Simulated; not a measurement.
# Lu2Sr2Hg2S6, a composed functional: a self-consistent calculation at fixed positions

Program: an electronic-structure code (development build), plane waves with its own PAW datasets. The cell is a known structure type with other elements put in, then strained and with its atoms displaced. It was generated, and needn't be a real material.

## Input

Lengths are in Å, energies in eV and positions fractional. Keys for the starting density, mixing and convergence are left out.

```yaml
crystal:
  lattice:
    - [4.042049, 0.009633, 0.003043]
    - [2.005076, -6.692489, -0.01139]
    - [-0.007795, -0.019981, -10.435368]
  atoms:
    - { symbol: Lu, position: [0.001591, 0.974752, 0.979603] }
    - { symbol: Lu, position: [0.985526, 0.01147, 0.494513] }
    - { symbol: Sr, position: [0.746767, 0.489728, 0.745999] }
    - { symbol: Sr, position: [0.185182, 0.497067, 0.249064] }
    - { symbol: Hg, position: [0.592828, 0.023015, 0.723801] }
    - { symbol: Hg, position: [0.48911, 0.955831, 0.234471] }
    - { symbol: S, position: [0.340097, 0.245311, 0.946667] }
    - { symbol: S, position: [0.613915, 0.736056, 0.455338] }
    - { symbol: S, position: [0.6537, 0.707522, 0.035059] }
    - { symbol: S, position: [0.333627, 0.259096, 0.568121] }
    - { symbol: S, position: [0.086701, 0.823136, 0.75246] }
    - { symbol: S, position: [0.927239, 0.150092, 0.232164] }
kpoints:
  mp_grid: { grid: [5, 3, 2], shift: [0.0, 0.5, 0.0] }
magnetization:
  spin_polarized: false
scf:
  occupations: { method: fermi_dirac }
  lower_state_search: "off"
hamiltonian:
  pseudopotentials: { kind: paw }
  xc: { exchange: r2scan, correlation: pbesol }
basis:
  ecutwfc: 500
```

## Result

- Free energy: -69786.1168 eV per cell, -5815.5097 eV per atom (its zero depends on the PAW datasets)
- Energy extrapolated to zero smearing: -69786.0131 eV per cell
- Valence electrons: 146
- k-points at the start of the run: 16
- Spin: not polarised

Electrons near each atom are the smooth valence density's integral over a sphere (radii in Å: Lu 1.40, Sr 1.40, Hg 1.40, S 1.32). The spheres may overlap, only waves up to 11 Å⁻¹ are summed, and the values aren't ionic charges.

| Atom | Electrons |
|---|---|
| Lu 1 | 22.83 |
| Lu 2 | 22.81 |
| Sr 3 | 7.98 |
| Sr 4 | 7.96 |
| Hg 5 | 19.08 |
| Hg 6 | 18.85 |
| S 7 | 5.36 |
| S 8 | 5.37 |
| S 9 | 5.39 |
| S 10 | 5.53 |
| S 11 | 5.83 |
| S 12 | 5.60 |

Long-wave Fourier components of the smooth valence density, as its integral over the cell times exp(-iG·r), in electrons:

| h k l | d, Å | Re | Im |
|---|---|---|---|
| 0 0 1 | 10.435 | -0.57 | 3.48 |
| 0 1 0 | 6.697 | 67.1 | 3.92 |
| 0 1 1 | 5.646 | 3.25 | 7.10 |
| 0 1 -1 | 5.627 | -6.32 | 3.26 |
| 0 0 2 | 5.218 | 1.18 | -3.22 |
| 0 1 2 | 4.124 | 14.6 | -0.09 |
| 0 1 -2 | 4.108 | 19.5 | 1.74 |
| 1 0 0 | 3.875 | 11.4 | 8.16 |
| 1 1 0 | 3.865 | 7.02 | 5.76 |
| 1 0 -1 | 3.635 | 13.8 | -4.39 |
| 1 0 1 | 3.629 | -11.1 | -1.14 |
| 1 1 -1 | 3.624 | 10.2 | -5.71 |
| 1 1 1 | 3.624 | -10.2 | 6.66 |
| 0 0 3 | 3.478 | 1.63 | 7.60 |

This state isn't known to be the ground state.
